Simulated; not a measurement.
# KAg2Se4Sb, PBE: a self-consistent calculation at fixed positions

Program: an electronic-structure code (development build), plane waves with its own PAW datasets. The cell is a known structure type with other elements put in, then strained and with its atoms displaced. It was generated, and needn't be a real material.

## Input

Lengths are in Å, energies in eV and positions fractional. Keys for the starting density, mixing and convergence are left out.

```yaml
crystal:
  lattice:
    - [-3.447087, 3.377404, 4.17128]
    - [3.453194, -3.46495, 4.247708]
    - [3.424962, 3.442825, -4.242724]
  atoms:
    - { symbol: K, position: [0.01483, 0.994, 0.005937] }
    - { symbol: Ag, position: [0.758206, 0.237196, 0.510491] }
    - { symbol: Ag, position: [0.247695, 0.743565, 0.493007] }
    - { symbol: Se, position: [0.850921, 0.463924, 0.006127] }
    - { symbol: Se, position: [0.547792, 0.542933, 0.398125] }
    - { symbol: Se, position: [0.439441, 0.84525, 0.979625] }
    - { symbol: Se, position: [0.14244, 0.157591, 0.587539] }
    - { symbol: Sb, position: [0.483764, 0.494576, 0.987024] }
kpoints:
  mp_grid: { grid: [4, 4, 4], shift: [0.5, 0.0, 0.5] }
magnetization:
  spin_polarized: false
scf:
  occupations: { method: fermi_dirac }
  lower_state_search: "off"
hamiltonian:
  pseudopotentials: { kind: paw }
  xc: pbe
basis:
  ecutwfc: 420
```

## Result

- Free energy: -45080.7070 eV per cell, -5635.0884 eV per atom (its zero depends on the PAW datasets)
- Energy extrapolated to zero smearing: -45080.7067 eV per cell
- Valence electrons: 126
- k-points at the start of the run: 32
- Spin: not polarised

Electrons near each atom are the smooth valence density's integral over a sphere (radii in Å: K 1.40, Ag 1.40, Se 1.40, Sb 1.40). The spheres may overlap, only waves up to 11 Å⁻¹ are summed, and the values aren't ionic charges.

| Atom | Electrons |
|---|---|
| K 1 | 7.87 |
| Ag 2 | 18.11 |
| Ag 3 | 18.13 |
| Se 4 | 15.27 |
| Se 5 | 15.19 |
| Se 6 | 15.25 |
| Se 7 | 15.36 |
| Sb 8 | 13.64 |

Long-wave Fourier components of the smooth valence density, as its integral over the cell times exp(-iG·r), in electrons:

| h k l | d, Å | Re | Im |
|---|---|---|---|
| 0 1 -1 | 5.354 | -15.7 | 2.64 |
| 0 1 0 | 5.330 | -15.9 | 0.35 |
| 1 0 -1 | 5.323 | -14.9 | 0.85 |
| 1 0 0 | 5.245 | -13.1 | -2.60 |
| 1 -1 0 | 4.858 | -7.87 | 2.02 |
| 0 0 1 | 4.827 | -8.88 | 1.24 |
| 1 1 -1 | 4.209 | -29.6 | -0.70 |
| 1 -1 -1 | 3.439 | 6.62 | -2.56 |
| 1 -1 1 | 3.409 | 2.31 | -5.59 |
| 0 2 -1 | 3.206 | 41.9 | 42.1 |
| 1 1 -2 | 3.194 | 36.8 | -38.2 |
| 2 0 -1 | 3.156 | 38.4 | 38.2 |
| 1 1 0 | 3.151 | 39.5 | -36.0 |
| 1 -2 0 | 2.901 | -1.57 | 21.8 |

This state isn't known to be the ground state.
